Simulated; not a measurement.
# Bi4Cu4, r2SCAN: a self-consistent calculation at fixed positions

Program: an electronic-structure code (development build), plane waves with its own PAW datasets. The cell is disordered. It was generated, and needn't be a real material.

## Input

Lengths are in Å, energies in eV and positions fractional. Keys for the starting density, mixing and convergence are left out.

```yaml
crystal:
  lattice:
    - [5.737811, 0.85229, 0.570918]
    - [0.568627, 6.54578, -1.346883]
    - [-0.372143, 0.061582, 5.188932]
  atoms:
    - { symbol: Bi, position: [0.830629, 0.219686, 0.741373] }
    - { symbol: Bi, position: [0.811039, 0.937088, 0.212036] }
    - { symbol: Cu, position: [0.954221, 0.739138, 0.658715] }
    - { symbol: Cu, position: [0.622988, 0.497957, 0.232215] }
    - { symbol: Bi, position: [0.110086, 0.471578, 0.12224] }
    - { symbol: Bi, position: [0.339244, 0.366748, 0.591222] }
    - { symbol: Cu, position: [0.324074, 0.865089, 0.188242] }
    - { symbol: Cu, position: [0.30809, 0.975718, 0.719372] }
kpoints:
  mp_grid: { grid: [3, 3, 4], shift: [0.0, 0.5, 0.0] }
magnetization:
  spin_polarized: false
scf:
  occupations: { method: fermi_dirac }
  lower_state_search: "off"
hamiltonian:
  pseudopotentials: { kind: paw }
  xc: r2scan
basis:
  ecutwfc: 500
```

## Result

- Free energy: -76163.8500 eV per cell, -9520.4813 eV per atom (its zero depends on the PAW datasets)
- Energy extrapolated to zero smearing: -76163.7837 eV per cell
- Valence electrons: 136
- k-points at the start of the run: 19
- Spin: not polarised

Electrons near each atom are the smooth valence density's integral over a sphere (radii in Å: Bi 1.40, Cu 1.40). The spheres may overlap, only waves up to 11 Å⁻¹ are summed, and the values aren't ionic charges.

| Atom | Electrons |
|---|---|
| Bi 1 | 12.87 |
| Bi 2 | 12.78 |
| Cu 3 | 18.20 |
| Cu 4 | 18.23 |
| Bi 5 | 12.88 |
| Bi 6 | 12.91 |
| Cu 7 | 18.21 |
| Cu 8 | 18.20 |

Long-wave Fourier components of the smooth valence density, as the integral over the cell of the density times exp(-iG·r), in electrons:

| h k l | d, Å | Re | Im |
|---|---|---|---|
| 0 1 0 | 6.423 | 3.47 | 14.2 |
| 1 0 0 | 5.688 | 3.53 | -11.0 |
| 0 0 1 | 5.090 | -3.47 | -3.13 |
| 1 1 0 | 4.806 | 6.83 | -3.86 |
| 0 1 -1 | 4.460 | -12.2 | -15.2 |
| 1 0 1 | 3.937 | 8.57 | 19.0 |
| 1 -1 0 | 3.864 | -5.84 | -22.3 |
| 1 1 -1 | 3.668 | 14.0 | -2.55 |
| 1 0 -1 | 3.664 | -10.0 | -17.9 |
| 0 1 1 | 3.642 | 11.0 | 18.2 |
| 1 -1 1 | 3.370 | 1.20 | 6.95 |
| 1 1 1 | 3.343 | -8.31 | -24.6 |
| 0 2 0 | 3.211 | 17.7 | 32.0 |
| 1 2 0 | 3.098 | -0.52 | -22.6 |

This state isn't known to be the ground state.
